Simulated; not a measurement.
# GeSr3O, PBE: a self-consistent calculation at fixed positions

Program: an electronic-structure code (development build), plane waves with its own PAW datasets. The cell is a known structure type with other elements put in, at an estimated volume. It was generated, and needn't be a real material.

## Input

Lengths are in Å, energies in eV and positions fractional. Keys for the starting density, mixing and convergence are left out.

```yaml
crystal:
  lattice:
    - [5.053436, 0.0, 0.0]
    - [0.0, 5.053436, 0.0]
    - [0.0, 0.0, 5.053436]
  atoms:
    - { symbol: Ge, position: [0.5, 0.5, 0.5] }
    - { symbol: Sr, position: [0.5, 0.0, 0.0] }
    - { symbol: Sr, position: [0.0, 0.5, 0.0] }
    - { symbol: Sr, position: [0.0, 0.0, 0.5] }
    - { symbol: O, position: [0.0, 0.0, 0.0] }
kpoints:
  mp_grid: { grid: [4, 4, 4], shift: [0.0, 0.0, 0.0] }
magnetization:
  spin_polarized: false
scf:
  occupations: { method: fermi_dirac, width: 0.0626 }
  lower_state_search: "off"
hamiltonian:
  pseudopotentials: { kind: paw }
  xc: pbe
basis:
  ecutwfc: 420
```

## Result

- Free energy: -15499.5900 eV per cell, -3099.9180 eV per atom (its zero depends on the PAW datasets)
- Energy extrapolated to zero smearing: -15499.5872 eV per cell
- Valence electrons: 50
- k-points at the start of the run: 10
- Spin: not polarised

Electrons near each atom are the smooth valence density's integral over a sphere (radii in Å: Ge 1.40, Sr 1.40, O 0.95). The spheres may overlap, only waves up to 11 Å⁻¹ are summed, and the values aren't ionic charges.

| Atom | Electrons |
|---|---|
| Ge 1 | 12.78 |
| Sr 2 | 8.09 |
| Sr 3 | 8.09 |
| Sr 4 | 8.09 |
| O 5 | 5.66 |

Long-wave Fourier components of the smooth valence density, as the integral over the cell of the density times exp(-iG·r), in electrons:

| h k l | d, Å | Re | Im |
|---|---|---|---|
| 0 0 1 | 5.053 | 0.46 | 0.00 |
| 0 1 0 | 5.053 | 0.46 | 0.00 |
| 1 0 0 | 5.053 | 0.46 | 0.00 |
| 0 1 1 | 3.573 | 10.1 | 0.00 |
| 0 1 -1 | 3.573 | 10.1 | 0.00 |
| 1 0 1 | 3.573 | 10.1 | 0.00 |
| 1 0 -1 | 3.573 | 10.1 | 0.00 |
| 1 1 0 | 3.573 | 10.1 | 0.00 |
| 1 -1 0 | 3.573 | 10.1 | 0.00 |
| 1 1 1 | 2.918 | -18.3 | 0.00 |
| 1 1 -1 | 2.918 | -18.3 | 0.00 |
| 1 -1 1 | 2.918 | -18.3 | 0.00 |
| 1 -1 -1 | 2.918 | -18.3 | 0.00 |
| 0 0 2 | 2.527 | 23.7 | 0.00 |

This state isn't known to be the ground state.
